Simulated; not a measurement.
# NCo3, RPBE: a self-consistent calculation at fixed positions

Program: an electronic-structure code (development build), plane waves with its own PAW datasets. The cell is a known structure type with other elements put in, at an estimated volume. It was generated, and needn't be a real material.

## Input

Lengths are in Å, energies in eV and positions fractional. Keys for the starting density, mixing and convergence are left out.

```yaml
crystal:
  lattice:
    - [3.609998, 0.0, 0.0]
    - [0.0, 3.609998, 0.0]
    - [0.0, 0.0, 3.609998]
  atoms:
    - { symbol: "N", position: [0.0, 0.0, 0.0] }
    - { symbol: Co, position: [0.5, 0.0, 0.0], spin: 3.0 }
    - { symbol: Co, position: [0.0, 0.5, 0.0], spin: 3.0 }
    - { symbol: Co, position: [0.0, 0.0, 0.5], spin: 3.0 }
kpoints:
  mp_grid: { grid: [5, 5, 5], shift: [0.0, 0.0, 0.0] }
magnetization:
  spin_polarized: true
scf:
  occupations: { method: fermi_dirac }
hamiltonian:
  pseudopotentials: { kind: paw }
  xc: rpbe
basis:
  ecutwfc: 420
```

## Result

- Free energy: -15777.0646 eV per cell, -3944.2662 eV per atom (its zero depends on the PAW datasets)
- Energy extrapolated to zero smearing: -15776.9714 eV per cell
- Valence electrons: 56
- k-points at the start of the run: 10
- Spin: collinear
- Total spin moment of the cell: about 3.4 μB

Electrons near each atom are the smooth valence density's integral over a sphere (radii in Å: N 1.02, Co 1.39). The spheres may overlap, only waves up to 11 Å⁻¹ are summed, and the values aren't ionic charges. The spin moments are the program's own, from other spheres that don't overlap.

| Atom | Electrons | Spin moment, μB |
|---|---|---|
| N 1 | 5.59 | 0.04 |
| Co 2 | 17.46 | 1.06 |
| Co 3 | 17.46 | 1.06 |
| Co 4 | 17.46 | 1.06 |

Long-wave Fourier components of the smooth valence density, as its integral over the cell times exp(-iG·r), in electrons:

| h k l | d, Å | Re | Im |
|---|---|---|---|
| 0 0 1 | 3.610 | 17.3 | 0.00 |
| 0 1 0 | 3.610 | 17.3 | 0.00 |
| 1 0 0 | 3.610 | 17.3 | 0.00 |
| 0 1 1 | 2.553 | -8.57 | 0.00 |
| 0 1 -1 | 2.553 | -8.57 | 0.00 |
| 1 0 1 | 2.553 | -8.57 | 0.00 |
| 1 0 -1 | 2.553 | -8.57 | 0.00 |
| 1 1 0 | 2.553 | -8.57 | 0.00 |
| 1 -1 0 | 2.553 | -8.57 | 0.00 |
| 1 1 1 | 2.084 | -27.5 | 0.00 |
| 1 1 -1 | 2.084 | -27.5 | 0.00 |
| 1 -1 1 | 2.084 | -27.5 | 0.00 |
| 1 -1 -1 | 2.084 | -27.5 | 0.00 |
| 0 0 2 | 1.805 | 27.9 | 0.00 |

This state isn't known to be the ground state.
